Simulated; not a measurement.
# CrCaF6, r2SCAN: a self-consistent calculation at fixed positions

Program: an electronic-structure code (development build), plane waves with its own PAW datasets. The cell matches entry 1525280 of the Crystallography Open Database, at 1.004 times its volume per atom.

## Input

Lengths are in Å, energies in eV and positions fractional. Keys for the starting density, mixing and convergence are left out.

```yaml
crystal:
  lattice:
    - [2.67194846, 1.54264964, 4.72465184]
    - [-2.67194846, 1.54264964, 4.72465184]
    - [0.0, -3.08529929, 4.72465184]
  atoms:
    - { symbol: Cr, position: [0.0, 0.0, 0.0] }
    - { symbol: Ca, position: [0.5, 0.5, 0.5] }
    - { symbol: F, position: [0.22, 0.63, 0.925] }
    - { symbol: F, position: [0.925, 0.22, 0.63] }
    - { symbol: F, position: [0.63, 0.925, 0.22] }
    - { symbol: F, position: [0.78, 0.37, 0.075] }
    - { symbol: F, position: [0.075, 0.78, 0.37] }
    - { symbol: F, position: [0.37, 0.075, 0.78] }
kpoints:
  mp_grid: { grid: [4, 4, 4], shift: [0.0, 0.0, 0.0] }
magnetization:
  spin_polarized: true
scf:
  occupations: { method: gaussian, width: 0.0871 }
hamiltonian:
  pseudopotentials: { kind: paw }
  xc: r2scan
basis:
  ecutwfc: 500
```

## Result

- Free energy: -10071.7015 eV per cell, -1258.9627 eV per atom (its zero depends on the PAW datasets)
- Energy extrapolated to zero smearing: -10071.7015 eV per cell
- Valence electrons: 66
- k-points at the start of the run: 14
- Spin: collinear
- Total spin moment of the cell: about 2.0 μB

Electrons near each atom are the smooth valence density's integral over a sphere (radii in Å: Cr 1.40, Ca 1.40, F 0.96). The spheres may overlap, only waves up to 11 Å⁻¹ are summed, and the values aren't ionic charges. The spin moments are the program's own, from other spheres that don't overlap.

| Atom | Electrons | Spin moment, μB |
|---|---|---|
| Cr 1 | 14.18 | 1.71 |
| Ca 2 | 8.44 | 0.00 |
| F 3 | 6.72 | 0.00 |
| F 4 | 6.72 | 0.00 |
| F 5 | 6.72 | 0.00 |
| F 6 | 6.72 | 0.00 |
| F 7 | 6.72 | 0.00 |
| F 8 | 6.72 | 0.00 |

Long-wave Fourier components of the smooth valence density, as its integral over the cell times exp(-iG·r), in electrons:

| h k l | d, Å | Re | Im |
|---|---|---|---|
| 1 1 1 | 4.725 | 9.88 | 0.00 |
| 1 0 0 | 4.399 | 8.75 | 0.00 |
| 0 0 1 | 4.399 | 8.75 | 0.00 |
| 0 1 0 | 4.399 | 8.75 | 0.00 |
| 1 0 1 | 3.875 | 20.1 | 0.00 |
| 0 1 1 | 3.875 | 20.1 | 0.00 |
| 1 1 0 | 3.875 | 20.1 | 0.00 |
| 1 1 2 | 2.813 | 12.6 | 0.00 |
| 2 1 1 | 2.813 | 12.6 | 0.00 |
| 1 2 1 | 2.813 | 12.6 | 0.00 |
| 1 -1 0 | 2.672 | -0.91 | 0.00 |
| 0 1 -1 | 2.672 | -0.91 | 0.00 |
| 1 0 -1 | 2.672 | -0.91 | 0.00 |
| 2 1 2 | 2.417 | 0.20 | 0.00 |

This state isn't known to be the ground state.
